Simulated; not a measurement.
# Ce2NaTl, PBE with spin-orbit coupling: a self-consistent calculation at fixed positions

Program: an electronic-structure code (development build), plane waves with its own PAW datasets. The cell is a known structure type with other elements put in, at an estimated volume. It was generated, and needn't be a real material.

## Input

Lengths are in Å, energies in eV and positions fractional. Keys for the starting density, mixing and convergence are left out.

```yaml
crystal:
  lattice:
    - [1.99843855, 3.46139046, 0.0]
    - [-1.99843855, 3.46139046, 0.0]
    - [0.0, -2.30759397, 6.56203669]
  atoms:
    - { symbol: Ce, position: [0.25, 0.25, 0.75], spin: 1, spin_axis: [0.0, -0.33174, 0.94337] }
    - { symbol: Ce, position: [0.75, 0.75, 0.25], spin: 1, spin_axis: [0.0, -0.33174, 0.94337] }
    - { symbol: Na, position: [0.5, 0.5, 0.5] }
    - { symbol: Tl, position: [0.0, 0.0, 0.0] }
kpoints:
  mp_grid: { grid: [5, 5, 3], shift: [0.5, 0.5, 0.0] }
magnetization:
  noncollinear: true
  spin_orbit: true
scf:
  occupations: { method: fermi_dirac }
hamiltonian:
  pseudopotentials: { kind: paw_fr }
  xc: pbe
basis:
  ecutwfc: 420
```

## Result

- Free energy: -26124.6715 eV per cell, -6531.1679 eV per atom (its zero depends on the PAW datasets)
- Energy extrapolated to zero smearing: -26124.4677 eV per cell
- Valence electrons: 46
- k-points at the start of the run: 24
- Spin: spinor wavefunctions
- Total spin moment of the cell: about (0.0, 0.2, 1.3) μB

Electrons near each atom are the smooth valence density's integral over a sphere (radii in Å: Ce 1.40, Na 1.40, Tl 1.40). The spheres may overlap, only waves up to 11 Å⁻¹ are summed, and the values aren't ionic charges. The spin moments are the program's own, under a smooth weight round each atom that overlaps its neighbours', so an atom can show some of a neighbour's spin and they needn't add up to the total.

| Atom | Electrons | Spin moment (x, y, z), μB |
|---|---|---|
| Ce 1 | 9.59 | 0.00, 0.05, 0.42 |
| Ce 2 | 9.59 | 0.00, 0.05, 0.42 |
| Na 3 | 8.75 | 0.00, 0.01, 0.06 |
| Tl 4 | 11.89 | 0.00, 0.00, 0.01 |

Long-wave Fourier components of the smooth valence density, as its integral over the cell times exp(-iG·r), in electrons:

| h k l | d, Å | Re | Im |
|---|---|---|---|
| 0 0 1 | 6.562 | 3.04 | 0.00 |
| 0 1 0 | 3.409 | 1.00 | 0.00 |
| 1 0 0 | 3.409 | 1.00 | 0.00 |
| 1 1 -1 | 3.409 | 1.00 | 0.00 |
| 0 0 2 | 3.281 | 3.93 | 0.00 |
| 0 1 -1 | 3.265 | 3.88 | 0.00 |
| 1 0 -1 | 3.265 | 3.88 | 0.00 |
| 1 1 0 | 3.265 | 3.89 | 0.00 |
| 0 1 1 | 2.831 | 20.9 | 0.00 |
| 1 0 1 | 2.831 | 20.9 | 0.00 |
| 1 1 -2 | 2.831 | 20.9 | 0.00 |
| 0 1 -2 | 2.600 | -0.48 | 0.00 |
| 1 0 -2 | 2.600 | -0.48 | 0.00 |
| 1 1 1 | 2.600 | -0.48 | 0.00 |

This state isn't known to be the ground state. An open f shell has many self-consistent states, and a run often ends in a higher one.
